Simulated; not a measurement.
# Rh12Ca2As8, PBEsol: a self-consistent calculation at fixed positions

Program: an electronic-structure code (development build), plane waves with its own PAW datasets. The cell is a crystal's, with a point defect. It was generated, and needn't be a real material.

## Input

Lengths are in Å, energies in eV and positions fractional. Keys for the starting density, mixing and convergence are left out.

```yaml
crystal:
  lattice:
    - [7.134126, 0.024974, 0.055798]
    - [-3.545435, 6.154408, -0.09233]
    - [0.058193, -0.077591, 7.43142]
  atoms:
    - { symbol: Rh, position: [0.539376, 0.472784, 0.993047] }
    - { symbol: Rh, position: [0.5398, 0.476582, 0.497369] }
    - { symbol: Rh, position: [0.908939, 0.470402, 0.99934] }
    - { symbol: Rh, position: [0.927, 0.464444, 0.499144] }
    - { symbol: Rh, position: [0.518709, 0.067094, 0.007898] }
    - { symbol: Rh, position: [0.540623, 0.058915, 0.511292] }
    - { symbol: Ca, position: [0.003035, 0.979908, 0.995837] }
    - { symbol: Ca, position: [0.999849, 0.000449, 0.497225] }
    - { symbol: As, position: [0.799906, 0.189493, 0.244791] }
    - { symbol: As, position: [0.820049, 0.182671, 0.740656] }
    - { symbol: Rh, position: [0.384694, 0.198731, 0.244299] }
    - { symbol: As, position: [0.39636, 0.210176, 0.756912] }
    - { symbol: As, position: [0.799045, 0.616863, 0.256249] }
    - { symbol: As, position: [0.811898, 0.608481, 0.736339] }
    - { symbol: As, position: [0.32485, 0.655842, 0.007483] }
    - { symbol: As, position: [0.346337, 0.690874, 0.50601] }
    - { symbol: Rh, position: [0.214248, 0.802577, 0.254376] }
    - { symbol: Rh, position: [0.204838, 0.786573, 0.766092] }
    - { symbol: As, position: [0.593712, 0.778976, 0.23935] }
    - { symbol: Rh, position: [0.603096, 0.796626, 0.735433] }
    - { symbol: Rh, position: [0.188095, 0.400462, 0.247356] }
    - { symbol: Rh, position: [0.20751, 0.397587, 0.734528] }
kpoints:
  mp_grid: { grid: [3, 3, 3], shift: [0.5, 0.5, 0.0] }
magnetization:
  spin_polarized: false
scf:
  occupations: { method: fermi_dirac, width: 0.0605 }
  lower_state_search: "off"
hamiltonian:
  pseudopotentials: { kind: paw }
  xc: pbesol
basis:
  ecutwfc: 420
```

## Result

- Free energy: -118163.4029 eV per cell, -5371.0638 eV per atom (its zero depends on the PAW datasets)
- Energy extrapolated to zero smearing: -118163.3153 eV per cell
- Valence electrons: 344
- k-points at the start of the run: 14
- Spin: not polarised

Electrons near each atom are the smooth valence density's integral over a sphere (radii in Å: Rh 1.40, Ca 1.40, As 1.40). The spheres may overlap, only waves up to 11 Å⁻¹ are summed, and the values aren't ionic charges.

| Atom | Electrons |
|---|---|
| Rh 1 | 16.68 |
| Rh 2 | 16.64 |
| Rh 3 | 16.53 |
| Rh 4 | 16.58 |
| Rh 5 | 16.57 |
| Rh 6 | 16.63 |
| Ca 7 | 8.60 |
| Ca 8 | 8.63 |
| As 9 | 14.49 |
| As 10 | 14.54 |
| Rh 11 | 16.66 |
| As 12 | 14.59 |
| As 13 | 14.68 |
| As 14 | 14.69 |
| As 15 | 14.86 |
| As 16 | 15.02 |
| Rh 17 | 16.60 |
| Rh 18 | 16.61 |
| As 19 | 14.54 |
| Rh 20 | 16.66 |
| Rh 21 | 16.57 |
| Rh 22 | 16.61 |

Long-wave Fourier components of the smooth valence density, as its integral over the cell times exp(-iG·r), in electrons:

| h k l | d, Å | Re | Im |
|---|---|---|---|
| 0 0 1 | 7.429 | -1.56 | 0.47 |
| 1 0 0 | 6.194 | -38.3 | -4.60 |
| 0 1 0 | 6.166 | -38.0 | 6.16 |
| 1 -1 0 | 6.155 | -32.4 | 1.41 |
| 1 -1 1 | 4.797 | -3.20 | -6.25 |
| 0 1 -1 | 4.794 | 1.42 | -0.72 |
| 1 0 1 | 4.765 | -3.32 | -3.42 |
| 1 0 -1 | 4.750 | 1.57 | -4.91 |
| 0 1 1 | 4.697 | -2.59 | -1.68 |
| 1 -1 -1 | 4.685 | 4.08 | -8.15 |
| 0 0 2 | 3.715 | -31.2 | -9.07 |
| 1 1 0 | 3.573 | -9.53 | -4.74 |
| 2 -1 0 | 3.567 | -8.04 | 4.06 |
| 1 -2 0 | 3.550 | -12.8 | 5.82 |

This state isn't known to be the ground state.
